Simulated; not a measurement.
# Ag2Na6S3, a composed functional: a self-consistent calculation at fixed positions

Program: an electronic-structure code (development build), plane waves with its own PAW datasets. The cell is a crystal's, with a point defect. It was generated, and needn't be a real material.

## Input

Lengths are in Å, energies in eV and positions fractional. Keys for the starting density, mixing and convergence are left out.

```yaml
crystal:
  lattice:
    - [0.125878, 0.106672, 6.848985]
    - [6.313204, -0.019866, 0.116459]
    - [3.074076, 6.197377, -3.268957]
  atoms:
    - { symbol: Ag, position: [0.002583, 0.97324, 0.023415] }
    - { symbol: Ag, position: [0.49876, 0.997182, 0.002826] }
    - { symbol: Na, position: [0.295205, 0.474953, 0.989356] }
    - { symbol: Na, position: [0.783315, 0.516415, 0.969455] }
    - { symbol: S, position: [0.123798, 0.136215, 0.253129] }
    - { symbol: S, position: [0.905996, 0.841935, 0.768409] }
    - { symbol: S, position: [0.607666, 0.608536, 0.228228] }
    - { symbol: Na, position: [0.440033, 0.753922, 0.456691] }
    - { symbol: Na, position: [0.038217, 0.238225, 0.553249] }
    - { symbol: Na, position: [0.507011, 0.210208, 0.513821] }
    - { symbol: Na, position: [0.988726, 0.762179, 0.446213] }
kpoints:
  mp_grid: { grid: [3, 3, 3], shift: [0.5, 0.0, 0.0] }
magnetization:
  spin_polarized: false
scf:
  occupations: { method: fermi_dirac, width: 0.0209 }
  lower_state_search: "off"
hamiltonian:
  pseudopotentials: { kind: paw }
  xc: { exchange: r2scan, correlation: pbe }
total_charge: 1
basis:
  ecutwfc: 500
```

## Result

- Free energy: -26868.5175 eV per cell, -2442.5925 eV per atom (its zero depends on the PAW datasets)
- Energy extrapolated to zero smearing: -26868.5122 eV per cell
- Valence electrons: 109
- k-points at the start of the run: 14
- Spin: not polarised

Electrons near each atom are the smooth valence density's integral over a sphere (radii in Å: Ag 1.40, Na 1.40, S 1.32). The spheres may overlap, only waves up to 11 Å⁻¹ are summed, and the values aren't ionic charges.

| Atom | Electrons |
|---|---|
| Ag 1 | 18.22 |
| Ag 2 | 18.03 |
| Na 3 | 8.27 |
| Na 4 | 8.35 |
| S 5 | 5.45 |
| S 6 | 5.41 |
| S 7 | 5.40 |
| Na 8 | 8.26 |
| Na 9 | 8.21 |
| Na 10 | 8.22 |
| Na 11 | 8.25 |

Long-wave Fourier components of the smooth valence density, as its integral over the cell times exp(-iG·r), in electrons:

| h k l | d, Å | Re | Im |
|---|---|---|---|
| 0 0 1 | 6.258 | 20.2 | -7.47 |
| 1 0 0 | 6.085 | 3.69 | -1.68 |
| 1 0 -1 | 5.927 | 3.61 | 0.40 |
| 0 1 0 | 5.651 | 23.0 | 6.44 |
| 0 1 1 | 5.618 | 17.3 | 2.37 |
| 1 1 0 | 4.727 | -1.16 | -1.72 |
| 1 -1 -1 | 4.556 | 4.36 | 3.00 |
| 1 1 1 | 3.802 | -9.20 | -2.39 |
| 1 1 -1 | 3.743 | 6.22 | 5.76 |
| 1 -1 0 | 3.729 | 11.2 | -4.97 |
| 1 -1 -2 | 3.638 | -16.1 | 2.55 |
| 1 0 1 | 3.613 | -3.76 | 6.04 |
| 1 0 -2 | 3.514 | -4.09 | -1.06 |
| 0 1 -1 | 3.492 | 6.23 | 4.50 |

This state isn't known to be the ground state.
